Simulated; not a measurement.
# Ho2Au2P2, PBE: a self-consistent calculation at fixed positions

Program: an electronic-structure code (development build), plane waves with its own PAW datasets. The cell is a known structure type with other elements put in, at an estimated volume. It was generated, and needn't be a real material.

## Input

Lengths are in Å, energies in eV and positions fractional. Keys for the starting density, mixing and convergence are left out.

```yaml
crystal:
  lattice:
    - [4.37300248, 0.0, 0.0]
    - [-2.18650074, 3.78713266, 0.0]
    - [0.0, 0.0, 7.18658804]
  atoms:
    - { symbol: Ho, position: [0.0, 0.0, 0.9628], spin: 4.0 }
    - { symbol: Ho, position: [0.0, 0.0, 0.4628], spin: -4.0 }
    - { symbol: Au, position: [0.3333, 0.6667, 0.25] }
    - { symbol: Au, position: [0.6666, 0.3333, 0.75] }
    - { symbol: P, position: [0.3333, 0.6667, 0.6705] }
    - { symbol: P, position: [0.6666, 0.3333, 0.1705] }
kpoints:
  mp_grid: { grid: [5, 5, 3], shift: [0.0, 0.0, 0.0] }
magnetization:
  spin_polarized: true
scf:
  occupations: { method: gaussian, width: 0.0124 }
hamiltonian:
  pseudopotentials: { kind: paw }
  xc: pbe
basis:
  ecutwfc: 420
```

## Result

- Free energy: -50453.6404 eV per cell, -8408.9401 eV per atom (its zero depends on the PAW datasets)
- Energy extrapolated to zero smearing: -50453.6401 eV per cell
- Valence electrons: 90
- k-points at the start of the run: 38
- Spin: collinear
- Total spin moment of the cell: about 0.0 μB

Electrons near each atom are the smooth valence density's integral over a sphere (radii in Å: Ho 1.40, Au 1.40, P 1.39). The spheres may overlap, only waves up to 11 Å⁻¹ are summed, and the values aren't ionic charges. The spin moments are the program's own, from other spheres that don't overlap.

| Atom | Electrons | Spin moment, μB |
|---|---|---|
| Ho 1 | 18.97 | 3.36 |
| Ho 2 | 18.97 | -3.36 |
| Au 3 | 18.00 | 0.00 |
| Au 4 | 18.00 | 0.00 |
| P 5 | 4.57 | 0.01 |
| P 6 | 4.57 | -0.01 |

Long-wave Fourier components of the smooth valence density, as its integral over the cell times exp(-iG·r), in electrons:

| h k l | d, Å | Re | Im |
|---|---|---|---|
| 0 1 0 | 3.787 | 14.5 | 0.00 |
| 1 0 0 | 3.787 | 14.5 | -0.01 |
| 1 -1 0 | 3.787 | 14.5 | -0.01 |
| 0 0 2 | 3.593 | -2.44 | 9.51 |
| 0 1 1 | 3.350 | 18.8 | -1.87 |
| 0 1 -1 | 3.350 | -18.8 | -1.87 |
| 1 0 1 | 3.350 | -18.8 | 1.86 |
| 1 0 -1 | 3.350 | 18.8 | 1.87 |
| 1 -1 1 | 3.350 | 18.8 | -1.86 |
| 1 -1 -1 | 3.350 | -18.8 | -1.87 |
| 0 1 2 | 2.607 | 32.6 | 12.0 |
| 0 1 -2 | 2.607 | 32.6 | -12.0 |
| 1 0 2 | 2.607 | 32.6 | 12.0 |
| 1 0 -2 | 2.607 | 32.6 | -12.0 |

This state isn't known to be the ground state. An open f shell has many self-consistent states, and a run often ends in a higher one.
